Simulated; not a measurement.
# Mn2, PBE: a self-consistent calculation at fixed positions

Program: an electronic-structure code (development build), plane waves with its own PAW datasets. The cell is a known structure type with other elements put in, at an estimated volume. It was generated, and needn't be a real material.

## Input

Lengths are in Å, energies in eV and positions fractional. Keys for the starting density, mixing and convergence are left out.

```yaml
crystal:
  lattice:
    - [2.63304974, 0.0, 0.0]
    - [-1.31652487, 2.28028796, 0.0]
    - [0.0, 0.0, 4.26554058]
  atoms:
    - { symbol: Mn, position: [0.333333333, 0.666666667, 0.25], spin: 3.67, spin_axis: [0.0, 0.0, 1.0] }
    - { symbol: Mn, position: [0.666666667, 0.333333333, 0.75], spin: 3.67, spin_axis: [0.86603, 0.0, 0.5] }
kpoints:
  mp_grid: { grid: [8, 8, 4], shift: [0.0, 0.0, 0.0] }
magnetization:
  noncollinear: true
  spin_orbit: false
scf:
  occupations: { method: gaussian, width: 0.1321 }
hamiltonian:
  pseudopotentials: { kind: paw }
  xc: pbe
basis:
  ecutwfc: 420
```

## Result

The moments were held by a constraint that the input above leaves out: spin_locking {"lock_directions": true}.

- Free energy: -7797.0554 eV per cell, -3898.5277 eV per atom (its zero depends on the PAW datasets)
- Energy extrapolated to zero smearing: -7797.0393 eV per cell
- Valence electrons: 30
- k-points at the start of the run: 30
- Spin: spinor wavefunctions
- Total spin moment of the cell: about (0.2, 0.0, 0.4) μB

Electrons near each atom are the smooth valence density's integral over a sphere (radii in Å: Mn 1.40). The spheres may overlap, only waves up to 11 Å⁻¹ are summed, and the values aren't ionic charges. The spin moments are the program's own, under a smooth weight round each atom that overlaps its neighbours', so an atom can show some of a neighbour's spin and they needn't add up to the total.

| Atom | Electrons | Spin moment (x, y, z), μB |
|---|---|---|
| Mn 1 | 14.69 | -0.01, 0.00, 0.23 |
| Mn 2 | 14.69 | 0.20, 0.00, 0.11 |

Long-wave Fourier components of the smooth valence density, as its integral over the cell times exp(-iG·r), in electrons:

| h k l | d, Å | Re | Im |
|---|---|---|---|
| 0 1 0 | 2.280 | -8.42 | 0.00 |
| 1 0 0 | 2.280 | -8.42 | 0.00 |
| 1 -1 0 | 2.280 | -8.42 | 0.00 |
| 0 0 2 | 2.133 | -15.8 | 0.00 |
| 0 1 1 | 2.011 | 12.9 | 0.00 |
| 0 1 -1 | 2.011 | -12.9 | 0.00 |
| 1 0 1 | 2.011 | -12.9 | 0.00 |
| 1 0 -1 | 2.011 | 12.9 | 0.00 |
| 1 -1 1 | 2.011 | 12.9 | 0.00 |
| 1 -1 -1 | 2.011 | -12.9 | 0.00 |
| 0 1 2 | 1.558 | 5.48 | 0.00 |
| 0 1 -2 | 1.558 | 5.48 | 0.00 |
| 1 0 2 | 1.558 | 5.48 | 0.00 |
| 1 0 -2 | 1.558 | 5.48 | 0.00 |
